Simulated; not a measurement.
# Pb2CoTeO6SnLiMgPd, a composed functional: a self-consistent calculation at fixed positions

Program: an electronic-structure code (development build), plane waves with its own PAW datasets. The cell is a stack of two films. It was generated, and needn't be a real material.

## Input

Lengths are in Å, energies in eV and positions fractional. Keys for the starting density, mixing and convergence are left out.

```yaml
crystal:
  lattice:
    - [5.052772, -0.0058, -0.061252]
    - [0.006027, -5.731793, 0.132163]
    - [-0.089865, -0.163706, 7.176134]
  atoms:
    - { symbol: Pb, position: [0.315908, 0.150864, 0.413988] }
    - { symbol: Pb, position: [0.824852, 0.656955, 0.40185] }
    - { symbol: Co, position: [0.815626, 0.1556, 0.124832], spin: 3.0 }
    - { symbol: Te, position: [0.317628, 0.649175, 0.141003] }
    - { symbol: O, position: [0.826888, 0.140518, 0.426249] }
    - { symbol: O, position: [0.554124, 0.421043, 0.138436] }
    - { symbol: O, position: [0.309793, 0.651899, 0.401061] }
    - { symbol: O, position: [0.072725, 0.893228, 0.139801] }
    - { symbol: O, position: [0.08182, 0.421317, 0.127906] }
    - { symbol: O, position: [0.565201, 0.894034, 0.139799] }
    - { symbol: Sn, position: [0.317734, 0.687628, 0.792576] }
    - { symbol: Li, position: [0.79942, 0.429797, 0.778674] }
    - { symbol: Mg, position: [0.29567, 0.187973, 0.774624] }
    - { symbol: Pd, position: [0.80019, 0.928542, 0.782132], spin: 1.0 }
kpoints:
  mp_grid: { grid: [4, 3, 3], shift: [0.0, 0.0, 0.5] }
magnetization:
  spin_polarized: true
scf:
  occupations: { method: fermi_dirac }
hamiltonian:
  pseudopotentials: { kind: paw }
  xc: { exchange: { pbe: 0.2, b88: 0.8 }, correlation: pbe }
basis:
  ecutwfc: 420
```

## Result

- Free energy: -54569.2340 eV per cell, -3897.8024 eV per atom (its zero depends on the PAW datasets)
- Energy extrapolated to zero smearing: -54569.1051 eV per cell
- Valence electrons: 142
- k-points at the start of the run: 19
- Spin: collinear
- Total spin moment of the cell: about 2.7 μB

Electrons near each atom are the smooth valence density's integral over a sphere (radii in Å: Pb 1.40, Co 1.39, Te 1.40, O 0.95, Sn 1.40, Li 1.40, Mg 1.40, Pd 1.40). The spheres may overlap, only waves up to 11 Å⁻¹ are summed, and the values aren't ionic charges. The spin moments are the program's own, from other spheres that don't overlap.

| Atom | Electrons | Spin moment, μB |
|---|---|---|
| Pb 1 | 11.86 | 0.00 |
| Pb 2 | 11.87 | 0.01 |
| Co 3 | 16.67 | 2.16 |
| Te 4 | 16.27 | 0.01 |
| O 5 | 5.49 | 0.09 |
| O 6 | 5.85 | 0.06 |
| O 7 | 5.75 | 0.01 |
| O 8 | 5.77 | 0.06 |
| O 9 | 5.84 | 0.05 |
| O 10 | 5.76 | 0.07 |
| Sn 11 | 12.45 | 0.00 |
| Li 12 | 2.62 | -0.01 |
| Mg 13 | 8.98 | 0.00 |
| Pd 14 | 17.13 | 0.03 |

Long-wave Fourier components of the smooth valence density, as its integral over the cell times exp(-iG·r), in electrons:

| h k l | d, Å | Re | Im |
|---|---|---|---|
| 0 0 1 | 7.169 | 13.5 | -18.9 |
| 0 1 0 | 5.727 | 11.3 | 8.70 |
| 1 0 0 | 5.052 | -0.20 | -0.92 |
| 0 1 1 | 4.578 | -4.83 | 12.4 |
| 0 1 -1 | 4.378 | 6.59 | -9.48 |
| 1 0 -1 | 4.178 | -1.80 | 3.14 |
| 1 0 1 | 4.082 | 1.06 | -0.15 |
| 1 1 0 | 3.794 | 16.5 | 15.0 |
| 1 -1 0 | 3.783 | -0.44 | 25.2 |
| 0 0 2 | 3.584 | -22.6 | -5.78 |
| 1 -1 -1 | 3.415 | -12.3 | 8.13 |
| 1 1 1 | 3.370 | 15.8 | -7.04 |
| 1 1 -1 | 3.337 | 27.6 | 18.7 |
| 1 -1 1 | 3.280 | -8.15 | 34.0 |

This state isn't known to be the ground state.
